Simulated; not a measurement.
# SO4Mn, r2SCAN +U with spin-orbit coupling: a self-consistent calculation at fixed positions

Program: an electronic-structure code (development build), plane waves with its own PAW datasets. The cell is a known structure type with other elements put in, at an estimated volume. It was generated, and needn't be a real material.

## Input

Lengths are in Å, energies in eV and positions fractional. Keys for the starting density, mixing and convergence are left out.

```yaml
crystal:
  lattice:
    - [0.0, 3.559871, 3.559871]
    - [3.559871, 0.0, 3.559871]
    - [3.559871, 3.559871, 0.0]
  atoms:
    - { symbol: S, position: [0.0, 0.0, 0.0] }
    - { symbol: O, position: [0.88, 0.88, 0.88] }
    - { symbol: O, position: [0.88, 0.88, 0.36] }
    - { symbol: O, position: [0.36, 0.88, 0.88] }
    - { symbol: O, position: [0.88, 0.36, 0.88] }
    - { symbol: Mn, position: [0.75, 0.75, 0.75], spin: 4.5, spin_axis: [0.48462, 0.82716, -0.28451] }
kpoints:
  mp_grid: { grid: [5, 5, 5], shift: [0.0, 0.0, 0.0] }
magnetization:
  noncollinear: true
  spin_orbit: true
scf:
  occupations: { method: fermi_dirac, width: 0.0601 }
hamiltonian:
  pseudopotentials: { kind: paw_fr }
  xc: r2scan
  hubbard:
    projectors: all-electron-ortho-atomic
    sites: [{ species: Mn, l: d, u: 2.81, j: 0.47 }]
basis:
  ecutwfc: 500
```

## Result

- Free energy: -7073.7560 eV per cell, -1178.9593 eV per atom (its zero depends on the PAW datasets)
- Energy extrapolated to zero smearing: -7073.7560 eV per cell
- Valence electrons: 45
- k-points at the start of the run: 125
- Spin: spinor wavefunctions
- Total spin moment of the cell: about (2.4, 4.1, -1.4) μB

Electrons near each atom are the smooth valence density's integral over a sphere (radii in Å: S 1.32, O 0.95, Mn 1.40). The spheres may overlap, only waves up to 11 Å⁻¹ are summed, and the values aren't ionic charges. The spin moments are the program's own, under a smooth weight round each atom that overlaps its neighbours', so an atom can show some of a neighbour's spin and they needn't add up to the total.

| Atom | Electrons | Spin moment (x, y, z), μB |
|---|---|---|
| S 1 | 10.12 | 0.18, 0.30, -0.10 |
| O 2 | 6.23 | 0.37, 0.64, -0.22 |
| O 3 | 6.23 | 0.37, 0.64, -0.22 |
| O 4 | 6.23 | 0.37, 0.64, -0.22 |
| O 5 | 6.23 | 0.37, 0.64, -0.22 |
| Mn 6 | 18.73 | 1.87, 3.19, -1.10 |

Eigenvalues of the Hubbard occupation matrices (spin and orbital together):

- Mn 6 3d: 0.10 0.10 0.15 0.15 0.15 0.94 0.94 0.94 0.97 0.97

Long-wave Fourier components of the smooth valence density, as the integral over the cell of the density times exp(-iG·r), in electrons:

| h k l | d, Å | Re | Im |
|---|---|---|---|
| 0 0 1 | 4.111 | 11.4 | 18.7 |
| 0 1 0 | 4.111 | 11.4 | 18.7 |
| 1 0 0 | 4.111 | 11.4 | 18.7 |
| 1 1 1 | 4.111 | 11.4 | -18.7 |
| 0 1 1 | 3.560 | -7.18 | 0.00 |
| 1 0 1 | 3.560 | -7.18 | 0.00 |
| 1 1 0 | 3.560 | -7.18 | 0.00 |
| 0 1 -1 | 2.517 | 10.8 | 0.00 |
| 1 0 -1 | 2.517 | 10.8 | 0.00 |
| 1 1 2 | 2.517 | 10.8 | 0.00 |
| 1 2 1 | 2.517 | 10.8 | 0.00 |
| 1 -1 0 | 2.517 | 10.8 | 0.00 |
| 2 1 1 | 2.517 | 10.8 | 0.00 |
| 0 1 2 | 2.147 | -3.59 | -3.24 |

This state isn't known to be the ground state.
